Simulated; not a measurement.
# F6CrHg, r2SCAN +U: a self-consistent calculation at fixed positions

Program: an electronic-structure code (development build), plane waves with its own PAW datasets. The cell matches entry 1525284 of the Crystallography Open Database, at 1.001 times its volume per atom.

## Input

Lengths are in Å, energies in eV and positions fractional. Keys for the starting density, mixing and convergence are left out.

```yaml
crystal:
  lattice:
    - [2.56515987, 1.48099965, 4.757151]
    - [-2.56515987, 1.48099965, 4.757151]
    - [0.0, -2.9619893, 4.757151]
  atoms:
    - { symbol: F, position: [0.2385, 0.6185, 0.9285] }
    - { symbol: F, position: [0.9285, 0.2385, 0.6185] }
    - { symbol: F, position: [0.6185, 0.9285, 0.2385] }
    - { symbol: F, position: [0.7615, 0.3815, 0.0715] }
    - { symbol: F, position: [0.0715, 0.7615, 0.3815] }
    - { symbol: F, position: [0.3815, 0.0715, 0.7615] }
    - { symbol: Cr, position: [0.0, 0.0, 0.0] }
    - { symbol: Hg, position: [0.5, 0.5, 0.5] }
kpoints:
  mp_grid: { grid: [4, 4, 4], shift: [0.5, 0.5, 0.5] }
magnetization:
  spin_polarized: true
scf:
  occupations: { method: fermi_dirac }
hamiltonian:
  pseudopotentials: { kind: paw }
  xc: r2scan
  hubbard:
    projectors: all-electron-ortho-atomic
    sites: [{ species: Cr, l: d, u: 7.35, j: 0.5 }]
basis:
  ecutwfc: 500
```

## Result

- Free energy: -22065.4362 eV per cell, -2758.1795 eV per atom (its zero depends on the PAW datasets)
- Energy extrapolated to zero smearing: -22065.3732 eV per cell
- Valence electrons: 76
- k-points at the start of the run: 12
- Spin: collinear
- Total spin moment of the cell: about 2.0 μB

Electrons near each atom are the smooth valence density's integral over a sphere (radii in Å: F 0.96, Cr 1.40, Hg 1.40). The spheres may overlap, only waves up to 11 Å⁻¹ are summed, and the values aren't ionic charges. The spin moments are the program's own, from other spheres that don't overlap.

| Atom | Electrons | Spin moment, μB |
|---|---|---|
| F 1 | 6.72 | -0.11 |
| F 2 | 6.72 | -0.11 |
| F 3 | 6.72 | -0.11 |
| F 4 | 6.72 | -0.11 |
| F 5 | 6.72 | -0.11 |
| F 6 | 6.72 | -0.11 |
| Cr 7 | 14.32 | 2.35 |
| Hg 8 | 18.29 | -0.23 |

Eigenvalues of the Hubbard occupation matrices (spin up; spin down):

- Cr 7 3d: 0.22 0.22 0.95 0.95 0.97; 0.06 0.06 0.06 0.19 0.19

Long-wave Fourier components of the smooth valence density, as its integral over the cell times exp(-iG·r), in electrons:

| h k l | d, Å | Re | Im |
|---|---|---|---|
| 1 1 1 | 4.757 | 3.77 | 0.00 |
| 0 0 1 | 4.242 | -1.51 | 0.00 |
| 0 1 0 | 4.242 | -1.51 | 0.00 |
| 1 0 0 | 4.242 | -1.51 | 0.00 |
| 0 1 1 | 3.772 | 26.6 | 0.00 |
| 1 0 1 | 3.772 | 26.6 | 0.00 |
| 1 1 0 | 3.772 | 26.6 | 0.00 |
| 1 1 2 | 2.782 | 19.7 | 0.00 |
| 1 2 1 | 2.782 | 19.7 | 0.00 |
| 2 1 1 | 2.782 | 19.7 | 0.00 |
| 0 1 -1 | 2.565 | 4.46 | 0.00 |
| 1 0 -1 | 2.565 | 4.46 | 0.00 |
| 1 -1 0 | 2.565 | 4.46 | 0.00 |
| 1 2 2 | 2.401 | -3.88 | 0.00 |

This state isn't known to be the ground state.
